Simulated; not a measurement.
# WFeBa2O6, PBEsol +U: a self-consistent calculation at fixed positions

Program: an electronic-structure code (development build), plane waves with its own PAW datasets. The cell is strained, with displaced atoms. It was generated, and needn't be a real material.

## Input

Lengths are in Å, energies in eV and positions fractional. Keys for the starting density, mixing and convergence are left out.

```yaml
crystal:
  lattice:
    - [-2.928686, 2.938392, 4.097076]
    - [3.02327, -2.903236, 4.139167]
    - [2.852947, 2.827498, -4.072176]
  atoms:
    - { symbol: W, position: [0.004606, 0.997814, 0.000553] }
    - { symbol: Fe, position: [0.495993, 0.500936, 0.988963] }
    - { symbol: Ba, position: [0.753393, 0.250598, 0.508738] }
    - { symbol: Ba, position: [0.249935, 0.751419, 0.509183] }
    - { symbol: O, position: [0.245827, 0.232012, 0.493166] }
    - { symbol: O, position: [0.249528, 0.760096, 0.996949] }
    - { symbol: O, position: [0.756186, 0.763866, 0.531423] }
    - { symbol: O, position: [0.75766, 0.235264, 0.999245] }
    - { symbol: O, position: [0.236436, 0.238555, 0.002195] }
    - { symbol: O, position: [0.772985, 0.751024, 0.012426] }
kpoints:
  mp_grid: { grid: [4, 4, 5], shift: [0.5, 0.0, 0.5] }
magnetization:
  spin_polarized: true
scf:
  occupations: { method: methfessel_paxton, width: 0.0456 }
hamiltonian:
  pseudopotentials: { kind: paw }
  xc: pbesol
  hubbard:
    projectors: all-electron-ortho-atomic
    sites:
      - { species: Fe, l: d, u_eff: 5.52 }
      - { species: W, l: d, u_eff: 3.17 }
      - { species: O, l: p, u_eff: 0.0 }
    v: [{ species: [Fe, O], l: [d, p], v: 1.49, r_cut: 2.426 }]
basis:
  ecutwfc: 420
```

## Result

- Free energy: -29799.5823 eV per cell, -2979.9582 eV per atom (its zero depends on the PAW datasets)
- Energy extrapolated to zero smearing: -29799.5823 eV per cell
- Valence electrons: 86
- k-points at the start of the run: 40
- Spin: collinear
- Total spin moment of the cell: about 4.0 μB

Electrons near each atom are the smooth valence density's integral over a sphere (radii in Å: W 1.40, Fe 1.40, Ba 1.40, O 0.95). The spheres may overlap, only waves up to 11 Å⁻¹ are summed, and the values aren't ionic charges. The spin moments are the program's own, from other spheres that don't overlap.

| Atom | Electrons | Spin moment, μB |
|---|---|---|
| W 1 | 13.02 | 0.02 |
| Fe 2 | 15.42 | 3.36 |
| Ba 3 | 7.38 | 0.00 |
| Ba 4 | 7.38 | 0.00 |
| O 5 | 5.69 | 0.04 |
| O 6 | 5.67 | 0.03 |
| O 7 | 5.70 | 0.03 |
| O 8 | 5.65 | 0.03 |
| O 9 | 5.68 | 0.03 |
| O 10 | 5.67 | 0.04 |

Long-wave Fourier components of the smooth valence density, as its integral over the cell times exp(-iG·r), in electrons:

| h k l | d, Å | Re | Im |
|---|---|---|---|
| 0 1 0 | 4.835 | -0.94 | 0.26 |
| 1 0 0 | 4.742 | -1.37 | -0.68 |
| 1 0 -1 | 4.731 | -1.47 | 0.46 |
| 0 1 -1 | 4.702 | -2.14 | 1.25 |
| 1 -1 0 | 4.169 | 21.9 | -0.42 |
| 1 1 -1 | 4.117 | 22.0 | -1.04 |
| 0 0 1 | 4.061 | 22.0 | 1.92 |
| 0 2 -1 | 2.944 | 15.8 | -0.64 |
| 1 -1 -1 | 2.937 | 16.0 | -0.58 |
| 1 1 0 | 2.924 | 16.0 | -0.15 |
| 2 0 -1 | 2.915 | 15.7 | 0.83 |
| 1 -1 1 | 2.882 | 15.3 | 0.55 |
| 1 1 -2 | 2.860 | 15.3 | -3.29 |
| 1 -2 0 | 2.530 | -4.92 | -0.64 |

This state isn't known to be the ground state.
